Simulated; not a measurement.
# TbCr2O6, r2SCAN: a self-consistent calculation at fixed positions

Program: an electronic-structure code (development build), plane waves with its own PAW datasets. The cell is a known structure type with other elements put in, at an estimated volume. It was generated, and needn't be a real material.

## Input

Lengths are in Å, energies in eV and positions fractional. Keys for the starting density, mixing and convergence are left out.

```yaml
crystal:
  lattice:
    - [5.105051, 0.0, 0.0]
    - [-2.552525, 4.421107, 0.0]
    - [0.0, 0.0, 4.728566]
  atoms:
    - { symbol: Tb, position: [0.0, 0.0, 0.0] }
    - { symbol: Cr, position: [0.3333, 0.6667, 0.5] }
    - { symbol: Cr, position: [0.6667, 0.3333, 0.5] }
    - { symbol: O, position: [0.341, 0.0, 0.2664] }
    - { symbol: O, position: [0.0, 0.341, 0.2664] }
    - { symbol: O, position: [0.659, 0.659, 0.2664] }
    - { symbol: O, position: [0.0, 0.659, 0.7336] }
    - { symbol: O, position: [0.659, 0.0, 0.7336] }
    - { symbol: O, position: [0.341, 0.341, 0.7336] }
kpoints:
  mp_grid: { grid: [4, 4, 4], shift: [0.0, 0.0, 0.0] }
magnetization:
  spin_polarized: false
scf:
  occupations: { method: fermi_dirac }
  lower_state_search: standard
hamiltonian:
  pseudopotentials: { kind: paw }
  xc: r2scan
basis:
  ecutwfc: 500
```

## Result

- Free energy: -20130.6880 eV per cell, -2236.7431 eV per atom (its zero depends on the PAW datasets)
- Energy extrapolated to zero smearing: -20130.5033 eV per cell
- Valence electrons: 83
- k-points at the start of the run: 24
- Spin: not polarised

Electrons near each atom are the smooth valence density's integral over a sphere (radii in Å: Tb 1.40, Cr 1.40, O 0.95). The spheres may overlap, only waves up to 11 Å⁻¹ are summed, and the values aren't ionic charges.

| Atom | Electrons |
|---|---|
| Tb 1 | 17.18 |
| Cr 2 | 13.76 |
| Cr 3 | 13.76 |
| O 4 | 5.66 |
| O 5 | 5.66 |
| O 6 | 5.66 |
| O 7 | 5.66 |
| O 8 | 5.66 |
| O 9 | 5.66 |

Long-wave Fourier components of the smooth valence density, as its integral over the cell times exp(-iG·r), in electrons:

| h k l | d, Å | Re | Im |
|---|---|---|---|
| 0 0 1 | 4.729 | -11.1 | 0.00 |
| 0 1 0 | 4.421 | 2.53 | 0.00 |
| 1 0 0 | 4.421 | 2.53 | 0.00 |
| 1 -1 0 | 4.421 | 2.52 | 0.00 |
| 0 1 1 | 3.229 | 21.7 | 0.00 |
| 0 1 -1 | 3.229 | 21.7 | 0.00 |
| 1 0 1 | 3.229 | 21.7 | 0.00 |
| 1 0 -1 | 3.229 | 21.7 | 0.00 |
| 1 -1 1 | 3.229 | 21.8 | 0.00 |
| 1 -1 -1 | 3.229 | 21.8 | 0.00 |
| 1 1 0 | 2.553 | 14.6 | 0.00 |
| 1 -2 0 | 2.553 | 14.6 | 0.00 |
| 2 -1 0 | 2.553 | 14.6 | 0.00 |
| 0 0 2 | 2.364 | 3.12 | 0.00 |

This state isn't known to be the ground state.
